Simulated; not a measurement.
# NaO2CoBeNi, PBE: a self-consistent calculation at fixed positions

Program: an electronic-structure code (development build), plane waves with its own PAW datasets. The cell is a stack of two films. It was generated, and needn't be a real material.

## Input

Lengths are in Å, energies in eV and positions fractional. Keys for the starting density, mixing and convergence are left out.

```yaml
crystal:
  lattice:
    - [2.866637, -0.037932, 0.034969]
    - [-0.731561, -3.137321, -0.051455]
    - [0.089931, 0.096625, 7.438414]
  atoms:
    - { symbol: Na, position: [0.064731, 0.263517, 0.536526] }
    - { symbol: O, position: [0.785023, 0.619743, 0.350983] }
    - { symbol: O, position: [0.117712, 0.303174, 0.078321] }
    - { symbol: Co, position: [0.442537, 0.974741, 0.226636], spin: 3.0 }
    - { symbol: Be, position: [0.356448, 0.055507, 0.814745] }
    - { symbol: Ni, position: [0.895176, 0.538091, 0.810301], spin: 2.0 }
kpoints:
  mp_grid: { grid: [6, 6, 3], shift: [0.0, 0.0, 0.0] }
magnetization:
  spin_polarized: true
scf:
  occupations: { method: tetrahedron }
hamiltonian:
  pseudopotentials: { kind: paw }
  xc: pbe
total_charge: -2
basis:
  ecutwfc: 420
```

## Result

- Free energy: -13655.7999 eV per cell, -2275.9666 eV per atom (its zero depends on the PAW datasets)
- Valence electrons: 60
- k-points at the start of the run: 56
- Spin: collinear
- Total spin moment of the cell: about 2.3 μB

Electrons near each atom are the smooth valence density's integral over a sphere (radii in Å: Na 1.40, O 0.95, Co 1.39, Be 1.31, Ni 1.38). The spheres may overlap, only waves up to 11 Å⁻¹ are summed, and the values aren't ionic charges. The spin moments are the program's own, from other spheres that don't overlap.

| Atom | Electrons | Spin moment, μB |
|---|---|---|
| Na 1 | 8.99 | 0.00 |
| O 2 | 5.75 | 0.16 |
| O 3 | 5.65 | 0.14 |
| Co 4 | 17.00 | 1.89 |
| Be 5 | 2.88 | -0.01 |
| Ni 6 | 18.22 | -0.01 |

Long-wave Fourier components of the smooth valence density, as its integral over the cell times exp(-iG·r), in electrons:

| h k l | d, Å | Re | Im |
|---|---|---|---|
| 0 0 1 | 7.435 | 2.82 | -3.84 |
| 0 0 2 | 3.717 | -17.1 | 4.36 |
| 0 1 0 | 3.146 | -5.77 | -2.77 |
| 0 1 -1 | 2.925 | -2.70 | 23.0 |
| 0 1 1 | 2.870 | -0.54 | -18.2 |
| 1 0 0 | 2.800 | 8.81 | 2.21 |
| 1 0 1 | 2.636 | -10.1 | 18.9 |
| 1 0 -1 | 2.605 | 7.06 | -19.3 |
| 0 0 3 | 2.478 | -16.8 | 3.33 |
| 0 1 -2 | 2.434 | 7.00 | 0.68 |
| 0 1 2 | 2.370 | -11.7 | -23.8 |
| 1 -1 0 | 2.357 | -13.0 | -5.94 |
| 1 -1 1 | 2.269 | -1.55 | -2.45 |
| 1 0 2 | 2.256 | -3.18 | -0.48 |

This state isn't known to be the ground state.
